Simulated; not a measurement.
# V2Zr2Si2, PBE: a self-consistent calculation at fixed positions

Program: an electronic-structure code (development build), plane waves with its own PAW datasets. The cell is strained, with displaced atoms. It was generated, and needn't be a real material.

## Input

Lengths are in Å, energies in eV and positions fractional. Keys for the starting density, mixing and convergence are left out.

```yaml
crystal:
  lattice:
    - [3.660566, 0.002532, 0.002246]
    - [0.002532, 3.663179, -0.002076]
    - [0.004384, -0.004052, 7.145276]
  atoms:
    - { symbol: V, position: [0.99612, 0.044725, 0.9792] }
    - { symbol: V, position: [0.460182, 0.508061, 0.977334] }
    - { symbol: Zr, position: [0.450596, 0.017518, 0.638859] }
    - { symbol: Zr, position: [0.036625, 0.441691, 0.365228] }
    - { symbol: Si, position: [0.477659, 0.998742, 0.269112] }
    - { symbol: Si, position: [0.020754, 0.422649, 0.74284] }
kpoints:
  mp_grid: { grid: [5, 5, 3], shift: [0.0, 0.0, 0.5] }
magnetization:
  spin_polarized: false
scf:
  occupations: { method: fermi_dirac }
  lower_state_search: "off"
hamiltonian:
  pseudopotentials: { kind: paw }
  xc: pbe
basis:
  ecutwfc: 420
```

## Result

- Free energy: -15465.8773 eV per cell, -2577.6462 eV per atom (its zero depends on the PAW datasets)
- Energy extrapolated to zero smearing: -15465.8154 eV per cell
- Valence electrons: 58
- k-points at the start of the run: 38
- Spin: not polarised

Electrons near each atom are the smooth valence density's integral over a sphere (radii in Å: V 1.40, Zr 1.40, Si 1.40). The spheres may overlap, only waves up to 11 Å⁻¹ are summed, and the values aren't ionic charges.

| Atom | Electrons |
|---|---|
| V 1 | 12.55 |
| V 2 | 12.46 |
| Zr 3 | 10.39 |
| Zr 4 | 10.28 |
| Si 5 | 3.75 |
| Si 6 | 4.23 |

Long-wave Fourier components of the smooth valence density, as its integral over the cell times exp(-iG·r), in electrons:

| h k l | d, Å | Re | Im |
|---|---|---|---|
| 0 0 1 | 7.145 | 9.39 | 3.46 |
| 0 1 0 | 3.663 | 0.30 | -6.55 |
| 1 0 0 | 3.661 | 0.48 | -6.64 |
| 0 0 2 | 3.573 | 12.7 | 5.45 |
| 0 1 -1 | 3.261 | -0.36 | -6.79 |
| 1 0 1 | 3.260 | 0.92 | -6.53 |
| 0 1 1 | 3.258 | -0.82 | 6.81 |
| 1 0 -1 | 3.256 | -0.50 | 7.16 |
| 1 1 0 | 2.591 | 3.42 | -2.43 |
| 1 -1 0 | 2.587 | 4.51 | 5.51 |
| 0 1 -2 | 2.559 | -2.22 | 8.14 |
| 1 0 2 | 2.558 | 0.63 | 7.81 |
| 0 1 2 | 2.556 | 1.05 | -10.1 |
| 1 0 -2 | 2.555 | 0.33 | -9.77 |

This state isn't known to be the ground state.
